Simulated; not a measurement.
# Rh4O4Pr4, PBE: a self-consistent calculation at fixed positions

Program: an electronic-structure code (development build), plane waves with its own PAW datasets. The cell is a known structure type with other elements put in, then strained and with its atoms displaced. It was generated, and needn't be a real material.

## Input

Lengths are in Å, energies in eV and positions fractional. Keys for the starting density, mixing and convergence are left out.

```yaml
crystal:
  lattice:
    - [6.852504, 0.0769, -0.079327]
    - [0.044329, 4.022604, 0.00858]
    - [-0.09558, 0.017934, 8.411111]
  atoms:
    - { symbol: Rh, position: [0.254097, 0.213842, 0.367872] }
    - { symbol: Rh, position: [0.250735, 0.750514, 0.869236] }
    - { symbol: Rh, position: [0.741467, 0.255388, 0.125958] }
    - { symbol: Rh, position: [0.736395, 0.749369, 0.617054] }
    - { symbol: O, position: [0.134249, 0.246808, 0.059431] }
    - { symbol: O, position: [0.378202, 0.758675, 0.56135] }
    - { symbol: O, position: [0.635162, 0.259236, 0.443177] }
    - { symbol: O, position: [0.856673, 0.74805, 0.93642] }
    - { symbol: Pr, position: [0.032424, 0.27877, 0.671139] }
    - { symbol: Pr, position: [0.47869, 0.760173, 0.177091] }
    - { symbol: Pr, position: [0.550609, 0.245853, 0.823021] }
    - { symbol: Pr, position: [0.960253, 0.726819, 0.325006] }
kpoints:
  mp_grid: { grid: [3, 5, 2], shift: [0.5, 0.0, 0.5] }
magnetization:
  spin_polarized: false
scf:
  occupations: { method: fermi_dirac }
  lower_state_search: "off"
hamiltonian:
  pseudopotentials: { kind: paw }
  xc: pbe
basis:
  ecutwfc: 420
```

## Result

- Free energy: -55614.1259 eV per cell, -4634.5105 eV per atom (its zero depends on the PAW datasets)
- Energy extrapolated to zero smearing: -55613.3062 eV per cell
- Valence electrons: 144
- k-points at the start of the run: 15
- Spin: not polarised

Electrons near each atom are the smooth valence density's integral over a sphere (radii in Å: Rh 1.40, O 0.95, Pr 1.40). The spheres may overlap, only waves up to 11 Å⁻¹ are summed, and the values aren't ionic charges.

| Atom | Electrons |
|---|---|
| Rh 1 | 16.05 |
| Rh 2 | 16.03 |
| Rh 3 | 16.16 |
| Rh 4 | 16.08 |
| O 5 | 5.32 |
| O 6 | 5.34 |
| O 7 | 5.35 |
| O 8 | 5.34 |
| Pr 9 | 10.45 |
| Pr 10 | 10.50 |
| Pr 11 | 10.45 |
| Pr 12 | 10.46 |

Long-wave Fourier components of the smooth valence density, as its integral over the cell times exp(-iG·r), in electrons:

| h k l | d, Å | Re | Im |
|---|---|---|---|
| 0 0 1 | 8.409 | -1.07 | -0.57 |
| 1 0 0 | 6.850 | -3.07 | 2.88 |
| 1 0 -1 | 5.372 | -2.92 | -0.29 |
| 1 0 1 | 5.252 | -2.37 | -0.16 |
| 0 0 2 | 4.205 | -4.88 | -0.27 |
| 0 1 0 | 4.022 | 0.65 | 0.37 |
| 0 1 1 | 3.635 | -18.0 | -3.27 |
| 0 1 -1 | 3.622 | 16.6 | 0.90 |
| 1 0 -2 | 3.621 | -33.8 | 0.74 |
| 1 0 2 | 3.547 | 33.5 | 3.97 |
| 1 1 0 | 3.502 | -2.85 | -4.64 |
| 1 -1 0 | 3.435 | -2.60 | -2.80 |
| 2 0 0 | 3.425 | -25.6 | -4.27 |
| 1 1 -1 | 3.242 | 23.4 | 0.87 |

This state isn't known to be the ground state.
